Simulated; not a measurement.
# Zn2Br4, a composed functional: a self-consistent calculation at fixed positions

Program: an electronic-structure code (development build), plane waves with its own PAW datasets. The cell is strained, with displaced atoms. It was generated, and needn't be a real material.

## Input

Lengths are in Å, energies in eV and positions fractional. Keys for the starting density, mixing and convergence are left out.

```yaml
crystal:
  lattice:
    - [5.773083, 3.391103, -0.035958]
    - [-1.951931, 3.438856, 0.075807]
    - [-0.075218, -2.19658, 5.96389]
  atoms:
    - { symbol: Zn, position: [0.993345, 0.018952, 0.023315] }
    - { symbol: Zn, position: [0.472975, 0.564397, 0.003883] }
    - { symbol: Br, position: [0.133102, 0.390739, 0.767099] }
    - { symbol: Br, position: [0.611334, 0.854592, 0.774571] }
    - { symbol: Br, position: [0.403647, 0.145011, 0.269374] }
    - { symbol: Br, position: [0.868098, 0.662044, 0.2405] }
kpoints:
  mp_grid: { grid: [2, 3, 2], shift: [0, 0, 0] }
magnetization:
  spin_polarized: false
scf:
  occupations: { method: methfessel_paxton, width: 0.0535 }
hamiltonian:
  pseudopotentials: { kind: paw }
  xc:
    exchange: pbe
    correlation: pbe
    exx: { coeff: 0.433, omega: 0.215 }
basis:
  ecutwfc: 420
```

## Result

The hybrid ran on the mesh above. Its free energy and density were then corrected to a 3×5×3 mesh, by adding the change that a PBE run showed between the two meshes.

- Free energy: -17789.2513 eV per cell, -2964.8752 eV per atom (its zero depends on the PAW datasets)
- Valence electrons: 52
- k-points at the start of the run: 8
- Spin: not polarised

Electrons near each atom are the smooth valence density's integral over a sphere (radii in Å: Zn 1.40, Br 1.40). The spheres may overlap, only waves up to 11 Å⁻¹ are summed, and the values aren't ionic charges.

| Atom | Electrons |
|---|---|
| Zn 1 | 10.80 |
| Zn 2 | 11.05 |
| Br 3 | 6.12 |
| Br 4 | 6.15 |
| Br 5 | 6.11 |
| Br 6 | 6.13 |

Long-wave Fourier components of the smooth valence density, as its integral over the cell times exp(-iG·r), in electrons:

| h k l | d, Å | Re | Im |
|---|---|---|---|
| 1 0 0 | 6.568 | -1.32 | -0.97 |
| 0 0 1 | 5.992 | 22.2 | -1.85 |
| 1 0 -1 | 4.928 | -0.89 | 0.38 |
| 1 0 1 | 4.053 | 1.56 | -1.59 |
| 0 1 0 | 3.797 | 0.38 | 3.51 |
| 0 1 -1 | 3.709 | 0.62 | 5.50 |
| 1 1 -1 | 3.348 | 14.7 | -1.30 |
| 1 -1 0 | 3.346 | 16.8 | 6.32 |
| 2 0 0 | 3.284 | 18.0 | 3.49 |
| 1 1 0 | 3.232 | 4.28 | -1.30 |
| 2 0 -1 | 3.148 | 4.12 | 4.69 |
| 1 -1 1 | 3.124 | 3.80 | 4.97 |
| 0 0 2 | 2.996 | 5.42 | -1.01 |
| 1 0 -2 | 2.950 | -0.25 | 1.78 |

This state isn't known to be the ground state.
